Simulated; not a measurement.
# Dy2H4, LDA: a self-consistent calculation at fixed positions

Program: an electronic-structure code (development build), plane waves with its own PAW datasets. The cell is strained, with displaced atoms. It was generated, and needn't be a real material.

## Input

Lengths are in Å, energies in eV and positions fractional. Keys for the starting density, mixing and convergence are left out.

```yaml
crystal:
  lattice:
    - [-2.52995, 0.069761, 2.56697]
    - [2.519345, 0.0242, 2.556365]
    - [-0.045561, 4.965837, 0.093961]
  atoms:
    - { symbol: Dy, position: [0.007608, 0.026851, 0.019167] }
    - { symbol: Dy, position: [0.438683, 0.487343, 0.555717] }
    - { symbol: H, position: [0.985182, 0.50559, 0.219142] }
    - { symbol: H, position: [0.463589, 0.980261, 0.768724] }
    - { symbol: H, position: [0.033066, 0.571159, 0.756898] }
    - { symbol: H, position: [0.546649, 0.001011, 0.244271] }
kpoints:
  mp_grid: { grid: [5, 5, 4], shift: [0.5, 0.5, 0.5] }
magnetization:
  spin_polarized: false
scf:
  occupations: { method: gaussian, width: 0.055 }
  lower_state_search: "off"
hamiltonian:
  pseudopotentials: { kind: paw }
  xc: lda
basis:
  ecutwfc: 420
```

## Result

- Free energy: -20839.1179 eV per cell, -3473.1863 eV per atom (its zero depends on the PAW datasets)
- Energy extrapolated to zero smearing: -20839.0460 eV per cell
- Valence electrons: 44
- k-points at the start of the run: 50
- Spin: not polarised

Electrons near each atom are the smooth valence density's integral over a sphere (radii in Å: Dy 1.40, H 0.66). The spheres may overlap, only waves up to 11 Å⁻¹ are summed, and the values aren't ionic charges.

| Atom | Electrons |
|---|---|
| Dy 1 | 18.15 |
| Dy 2 | 18.12 |
| H 3 | 0.69 |
| H 4 | 0.72 |
| H 5 | 0.75 |
| H 6 | 0.68 |

Long-wave Fourier components of the smooth valence density, as the integral over the cell of the density times exp(-iG·r), in electrons:

| h k l | d, Å | Re | Im |
|---|---|---|---|
| 0 0 1 | 4.963 | 1.26 | 3.68 |
| 1 0 0 | 3.602 | 1.07 | -6.10 |
| 0 1 0 | 3.588 | -0.09 | -3.01 |
| 1 0 1 | 2.971 | 25.7 | -1.67 |
| 0 1 1 | 2.926 | 23.5 | -6.78 |
| 0 1 -1 | 2.890 | 23.9 | 4.50 |
| 1 0 -1 | 2.862 | 20.7 | 9.05 |
| 1 1 0 | 2.560 | 18.5 | 2.97 |
| 1 -1 0 | 2.524 | 18.9 | 4.54 |
| 0 0 2 | 2.481 | 16.4 | -9.73 |
| 1 1 1 | 2.311 | -0.76 | -4.45 |
| 1 -1 1 | 2.267 | 0.08 | 0.40 |
| 1 1 -1 | 2.242 | 2.85 | -8.25 |
| 1 -1 -1 | 2.234 | 1.23 | -3.62 |

This state isn't known to be the ground state. Spin polarisation was switched off, and a magnetic state may lie much lower.
